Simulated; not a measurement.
# Dy4Sb8Ag4, r2SCAN: a self-consistent calculation at fixed positions

Program: an electronic-structure code (development build), plane waves with its own PAW datasets. The cell is a slab in vacuum. It was generated, and needn't be a real material.

## Input

Lengths are in Å, energies in eV and positions fractional. Keys for the starting density, mixing and convergence are left out.

```yaml
crystal:
  lattice:
    - [6.070631, 0.0, 0.0]
    - [0.054641, -10.405466, 0.0]
    - [0.0, 0.0, 18.912839]
  atoms:
    - { symbol: Dy, position: [0.599624, 0.280004, 0.12475] }
    - { symbol: Dy, position: [0.116671, 0.254355, 0.27895] }
    - { symbol: Dy, position: [0.066227, 0.761145, 0.11967] }
    - { symbol: Dy, position: [0.667184, 0.715202, 0.283242] }
    - { symbol: Sb, position: [0.618198, 0.827589, 0.126661] }
    - { symbol: Sb, position: [0.147232, 0.814714, 0.28142] }
    - { symbol: Sb, position: [0.113611, 0.176124, 0.112298] }
    - { symbol: Sb, position: [0.609339, 0.169586, 0.29731] }
    - { symbol: Ag, position: [0.906486, 0.001918, 0.033859] }
    - { symbol: Ag, position: [0.376964, 0.01977, 0.192997] }
    - { symbol: Ag, position: [0.364037, 0.983322, 0.027885] }
    - { symbol: Ag, position: [0.858302, 0.006799, 0.215424] }
    - { symbol: Sb, position: [0.885366, 0.510237, 0.049922] }
    - { symbol: Sb, position: [0.419586, 0.512301, 0.197646] }
    - { symbol: Sb, position: [0.316549, 0.489869, 0.020657] }
    - { symbol: Sb, position: [0.886687, 0.502837, 0.211891] }
kpoints:
  mp_grid: { grid: [3, 2, 1], shift: [0.5, 0.0, 0.0] }
magnetization:
  spin_polarized: false
scf:
  occupations: { method: fermi_dirac }
  lower_state_search: standard
hamiltonian:
  pseudopotentials: { kind: paw }
  xc: r2scan
basis:
  ecutwfc: 500
```

## Result

- Free energy: -124864.9062 eV per cell, -7804.0566 eV per atom (its zero depends on the PAW datasets)
- Energy extrapolated to zero smearing: -124864.2403 eV per cell
- Valence electrons: 276
- k-points at the start of the run: 4
- Spin: not polarised

Electrons near each atom are the smooth valence density's integral over a sphere (radii in Å: Dy 1.40, Sb 1.40, Ag 1.40). The spheres may overlap, only waves up to 11 Å⁻¹ are summed, and the values aren't ionic charges.

| Atom | Electrons |
|---|---|
| Dy 1 | 17.78 |
| Dy 2 | 17.75 |
| Dy 3 | 17.83 |
| Dy 4 | 17.83 |
| Sb 5 | 13.21 |
| Sb 6 | 13.11 |
| Sb 7 | 13.17 |
| Sb 8 | 13.12 |
| Ag 9 | 18.02 |
| Ag 10 | 18.12 |
| Ag 11 | 17.93 |
| Ag 12 | 18.09 |
| Sb 13 | 13.10 |
| Sb 14 | 13.14 |
| Sb 15 | 13.01 |
| Sb 16 | 13.19 |

Long-wave Fourier components of the smooth valence density, as the integral over the cell of the density times exp(-iG·r), in electrons:

| h k l | d, Å | Re | Im |
|---|---|---|---|
| 0 0 1 | 18.913 | 119 | -193 |
| 0 1 0 | 10.405 | 34.8 | 0.36 |
| 0 0 2 | 9.456 | -51.6 | -98.3 |
| 0 1 1 | 9.117 | 15.8 | -21.7 |
| 0 1 -1 | 9.117 | 16.3 | 24.8 |
| 0 1 2 | 6.998 | -2.15 | -11.6 |
| 0 1 -2 | 6.998 | -4.59 | 13.1 |
| 0 0 3 | 6.304 | 0.26 | 6.89 |
| 1 0 0 | 6.071 | 8.53 | 1.55 |
| 1 0 1 | 5.780 | 15.8 | -11.8 |
| 1 0 -1 | 5.780 | -2.19 | -4.00 |
| 0 1 3 | 5.392 | 1.90 | -1.76 |
| 0 1 -3 | 5.392 | 2.66 | 1.68 |
| 1 1 0 | 5.255 | -5.68 | 1.26 |

This state isn't known to be the ground state. Spin polarisation was switched off, and a magnetic state may lie much lower.
